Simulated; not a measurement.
# Mn2VGa, HSE06: a self-consistent calculation at fixed positions

Program: an electronic-structure code (development build), plane waves with its own PAW datasets. The cell matches entry 1523348 of the Crystallography Open Database, at 1.027 times its volume per atom.

## Input

Lengths are in Å, energies in eV and positions fractional. Keys for the starting density, mixing and convergence are left out.

```yaml
crystal:
  lattice:
    - [0.0, 3.074753, 3.074753]
    - [3.074753, 0.0, 3.074753]
    - [3.074753, 3.074753, 0.0]
  atoms:
    - { symbol: Mn, position: [0.25, 0.25, 0.25] }
    - { symbol: Mn, position: [0.75, 0.75, 0.75] }
    - { symbol: V, position: [0.5, 0.5, 0.5] }
    - { symbol: Ga, position: [0.0, 0.0, 0.0] }
kpoints:
  mp_grid: { grid: [3, 3, 3], shift: [0, 0, 0] }
magnetization:
  spin_polarized: false
scf:
  occupations: { method: fermi_dirac }
hamiltonian:
  pseudopotentials: { kind: paw }
  xc: hse06
basis:
  ecutwfc: 420
```

## Result

The hybrid ran on the mesh above. Its free energy and density were then corrected to a 5×5×5 mesh, by adding the change that a PBE run showed between the two meshes.

- Free energy: -14486.2354 eV per cell, -3621.5588 eV per atom (its zero depends on the PAW datasets)
- Valence electrons: 56
- k-points at the start of the run: 4
- Spin: not polarised

Electrons near each atom are the smooth valence density's integral over a sphere (radii in Å: Mn 1.40, V 1.40, Ga 1.40). The spheres may overlap, only waves up to 11 Å⁻¹ are summed, and the values aren't ionic charges.

| Atom | Electrons |
|---|---|
| Mn 1 | 14.53 |
| Mn 2 | 14.53 |
| V 3 | 12.02 |
| Ga 4 | 12.18 |

Long-wave Fourier components of the smooth valence density, as the integral over the cell of the density times exp(-iG·r), in electrons:

| h k l | d, Å | Re | Im |
|---|---|---|---|
| 0 0 1 | 3.550 | 0.65 | 0.00 |
| 0 1 0 | 3.550 | 0.65 | 0.00 |
| 1 0 0 | 3.550 | 0.65 | 0.00 |
| 1 1 1 | 3.550 | 0.65 | 0.00 |
| 0 1 1 | 3.075 | -3.52 | 0.00 |
| 1 0 1 | 3.075 | -3.52 | 0.00 |
| 1 1 0 | 3.075 | -3.52 | 0.00 |
| 0 1 -1 | 2.174 | 29.7 | 0.00 |
| 1 0 -1 | 2.174 | 29.7 | 0.00 |
| 1 1 2 | 2.174 | 29.7 | 0.00 |
| 1 2 1 | 2.174 | 29.7 | 0.00 |
| 1 -1 0 | 2.174 | 29.7 | 0.00 |
| 2 1 1 | 2.174 | 29.7 | 0.00 |
| 0 1 2 | 1.854 | 1.48 | 0.00 |

This state isn't known to be the ground state. Spin polarisation was switched off, and a magnetic state may lie much lower.
